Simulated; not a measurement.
# PrAg2, r2SCAN: a self-consistent calculation at fixed positions

Program: an electronic-structure code (development build), plane waves with its own PAW datasets. The cell is a known structure type with other elements put in, at an estimated volume. It was generated, and needn't be a real material.

## Input

Lengths are in Å, energies in eV and positions fractional. Keys for the starting density, mixing and convergence are left out.

```yaml
crystal:
  lattice:
    - [2.308691, 3.998767, 0.0]
    - [-2.308691, 3.998767, 0.0]
    - [0.0, 0.0, 3.330037]
  atoms:
    - { symbol: Pr, position: [0.0, 0.0, 0.0] }
    - { symbol: Ag, position: [0.3333, 0.3334, 0.5] }
    - { symbol: Ag, position: [0.6666, 0.6667, 0.5] }
kpoints:
  mp_grid: { grid: [5, 5, 5], shift: [0.0, 0.0, 0.5] }
magnetization:
  spin_polarized: false
scf:
  occupations: { method: gaussian, width: 0.016 }
  lower_state_search: "off"
hamiltonian:
  pseudopotentials: { kind: paw }
  xc: r2scan
basis:
  ecutwfc: 500
```

## Result

- Free energy: -22155.5052 eV per cell, -7385.1684 eV per atom (its zero depends on the PAW datasets)
- Energy extrapolated to zero smearing: -22155.5038 eV per cell
- Valence electrons: 51
- k-points at the start of the run: 27
- Spin: not polarised

Electrons near each atom are the smooth valence density's integral over a sphere (radii in Å: Pr 1.40, Ag 1.40). The spheres may overlap, only waves up to 11 Å⁻¹ are summed, and the values aren't ionic charges.

| Atom | Electrons |
|---|---|
| Pr 1 | 10.47 |
| Ag 2 | 18.30 |
| Ag 3 | 18.30 |

Long-wave Fourier components of the smooth valence density, as its integral over the cell times exp(-iG·r), in electrons:

| h k l | d, Å | Re | Im |
|---|---|---|---|
| 0 1 0 | 3.999 | -7.20 | 0.00 |
| 1 0 0 | 3.999 | -7.20 | 0.00 |
| 1 1 0 | 3.999 | -7.19 | 0.00 |
| 0 0 1 | 3.330 | -20.8 | 0.00 |
| 0 1 1 | 2.559 | 15.3 | 0.00 |
| 0 1 -1 | 2.559 | 15.3 | 0.00 |
| 1 0 1 | 2.559 | 15.3 | 0.00 |
| 1 0 -1 | 2.559 | 15.3 | 0.00 |
| 1 1 1 | 2.559 | 15.3 | 0.00 |
| 1 1 -1 | 2.559 | 15.3 | 0.00 |
| 1 -1 0 | 2.309 | 23.3 | 0.01 |
| 1 2 0 | 2.309 | 23.3 | -0.01 |
| 2 1 0 | 2.309 | 23.3 | 0.01 |
| 0 2 0 | 1.999 | -5.97 | 0.01 |

A later search on this cell and these settings reached a state 18 meV per atom lower, so the state above isn't the ground state.
